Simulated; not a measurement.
# O8As4Rb4, revPBE: a self-consistent calculation at fixed positions

Program: an electronic-structure code (development build), plane waves with its own PAW datasets. The cell is disordered. It was generated, and needn't be a real material.

## Input

Lengths are in Å, energies in eV and positions fractional. Keys for the starting density, mixing and convergence are left out.

```yaml
crystal:
  lattice:
    - [5.509136, -0.293109, 0.676272]
    - [-0.432126, 8.046189, -1.14381]
    - [-0.798286, -0.777128, 7.334743]
  atoms:
    - { symbol: O, position: [0.170634, 0.89013, 0.447597] }
    - { symbol: O, position: [0.546957, 0.569917, 0.906694] }
    - { symbol: O, position: [0.392051, 0.720912, 0.630002] }
    - { symbol: O, position: [0.410003, 0.416039, 0.102702] }
    - { symbol: As, position: [0.678087, 0.294442, 0.690496] }
    - { symbol: As, position: [0.172892, 0.541132, 0.805869] }
    - { symbol: As, position: [0.87143, 0.43782, 0.027764] }
    - { symbol: As, position: [0.512926, 0.805971, 0.345917] }
    - { symbol: Rb, position: [0.148206, 0.146644, 0.77661] }
    - { symbol: Rb, position: [0.854873, 0.572986, 0.467776] }
    - { symbol: Rb, position: [0.138434, 0.167695, 0.28266] }
    - { symbol: Rb, position: [0.601453, 0.929616, 0.978053] }
    - { symbol: O, position: [0.401631, 0.416907, 0.583284] }
    - { symbol: O, position: [0.853997, 0.936794, 0.481703] }
    - { symbol: O, position: [0.001633, 0.769931, 0.824242] }
    - { symbol: O, position: [0.495499, 0.071667, 0.492688] }
kpoints:
  mp_grid: { grid: [3, 3, 3], shift: [0.5, 0.0, 0.0] }
magnetization:
  spin_polarized: false
scf:
  occupations: { method: fermi_dirac }
  lower_state_search: "off"
hamiltonian:
  pseudopotentials: { kind: paw }
  xc: revpbe
basis:
  ecutwfc: 420
```

## Result

- Free energy: -37061.0570 eV per cell, -2316.3161 eV per atom (its zero depends on the PAW datasets)
- Energy extrapolated to zero smearing: -37060.8678 eV per cell
- Valence electrons: 144
- k-points at the start of the run: 14
- Spin: not polarised

Electrons near each atom are the smooth valence density's integral over a sphere (radii in Å: O 0.95, As 1.40, Rb 1.40). The spheres may overlap, only waves up to 11 Å⁻¹ are summed, and the values aren't ionic charges.

| Atom | Electrons |
|---|---|
| O 1 | 5.37 |
| O 2 | 5.35 |
| O 3 | 5.32 |
| O 4 | 5.31 |
| As 5 | 13.76 |
| As 6 | 13.76 |
| As 7 | 13.75 |
| As 8 | 13.60 |
| Rb 9 | 7.54 |
| Rb 10 | 7.53 |
| Rb 11 | 7.49 |
| Rb 12 | 7.48 |
| O 13 | 5.44 |
| O 14 | 5.37 |
| O 15 | 5.40 |
| O 16 | 5.43 |

Long-wave Fourier components of the smooth valence density, as the integral over the cell of the density times exp(-iG·r), in electrons:

| h k l | d, Å | Re | Im |
|---|---|---|---|
| 0 1 0 | 7.849 | -17.5 | 3.34 |
| 0 0 1 | 7.207 | -8.68 | 20.8 |
| 0 1 -1 | 6.071 | -30.7 | 10.4 |
| 1 0 0 | 5.516 | -9.10 | 0.67 |
| 1 -1 0 | 4.794 | -10.9 | 3.75 |
| 0 1 1 | 4.776 | -14.4 | -25.3 |
| 1 0 -1 | 4.402 | 8.00 | -1.98 |
| 1 0 1 | 4.360 | 14.4 | 9.49 |
| 1 1 0 | 4.277 | -0.47 | -7.86 |
| 1 -1 1 | 4.267 | 3.05 | -5.60 |
| 0 2 0 | 3.925 | 8.18 | 14.9 |
| 1 1 -1 | 3.921 | 15.7 | -18.8 |
| 0 2 -1 | 3.850 | 5.33 | 2.57 |
| 1 -1 -1 | 3.763 | -9.08 | 13.8 |

This state isn't known to be the ground state.
